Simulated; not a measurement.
# SnLiSi, revPBE: a self-consistent calculation at fixed positions

Program: an electronic-structure code (development build), plane waves with its own PAW datasets. The cell is a known structure type with other elements put in, then strained and with its atoms displaced. It was generated, and needn't be a real material.

## Input

Lengths are in Å, energies in eV and positions fractional. Keys for the starting density, mixing and convergence are left out.

```yaml
crystal:
  lattice:
    - [0.012138, 3.273406, 3.320845]
    - [3.28904, 0.042836, 3.290147]
    - [3.326982, 3.280651, 0.004894]
  atoms:
    - { symbol: Sn, position: [0.054711, 0.988392, 0.010745] }
    - { symbol: Li, position: [0.543076, 0.615394, 0.381719] }
    - { symbol: Si, position: [0.176331, 0.329339, 0.327891] }
kpoints:
  mp_grid: { grid: [5, 5, 5], shift: [0.5, 0.0, 0.0] }
magnetization:
  spin_polarized: false
scf:
  occupations: { method: fermi_dirac, width: 0.0139 }
  lower_state_search: "off"
hamiltonian:
  pseudopotentials: { kind: paw }
  xc: revpbe
basis:
  ecutwfc: 420
```

## Result

- Free energy: -6872.9256 eV per cell, -2290.9752 eV per atom (its zero depends on the PAW datasets)
- Energy extrapolated to zero smearing: -6872.9250 eV per cell
- Valence electrons: 21
- k-points at the start of the run: 63
- Spin: not polarised

Electrons near each atom are the smooth valence density's integral over a sphere (radii in Å: Sn 1.40, Li 1.40, Si 1.40). The spheres may overlap, only waves up to 11 Å⁻¹ are summed, and the values aren't ionic charges.

| Atom | Electrons |
|---|---|
| Sn 1 | 12.25 |
| Li 2 | 2.69 |
| Si 3 | 3.20 |

Long-wave Fourier components of the smooth valence density, as its integral over the cell times exp(-iG·r), in electrons:

| h k l | d, Å | Re | Im |
|---|---|---|---|
| 1 1 1 | 3.818 | 8.04 | -1.14 |
| 0 0 1 | 3.810 | 7.28 | -3.73 |
| 1 0 0 | 3.799 | 7.99 | -4.31 |
| 0 1 0 | 3.752 | 7.18 | 0.50 |
| 1 1 0 | 3.303 | 8.12 | -3.93 |
| 0 1 1 | 3.302 | 9.97 | 1.23 |
| 1 0 1 | 3.255 | 8.32 | -2.58 |
| 1 0 -1 | 2.344 | 7.14 | -2.87 |
| 1 1 2 | 2.336 | 7.41 | -1.98 |
| 2 1 1 | 2.331 | 6.52 | -4.78 |
| 1 2 1 | 2.326 | 7.10 | -3.24 |
| 0 1 -1 | 2.306 | 6.55 | -0.76 |
| 1 -1 0 | 2.300 | 7.19 | -1.64 |
| 0 1 2 | 1.999 | 4.17 | -1.43 |

This state isn't known to be the ground state.
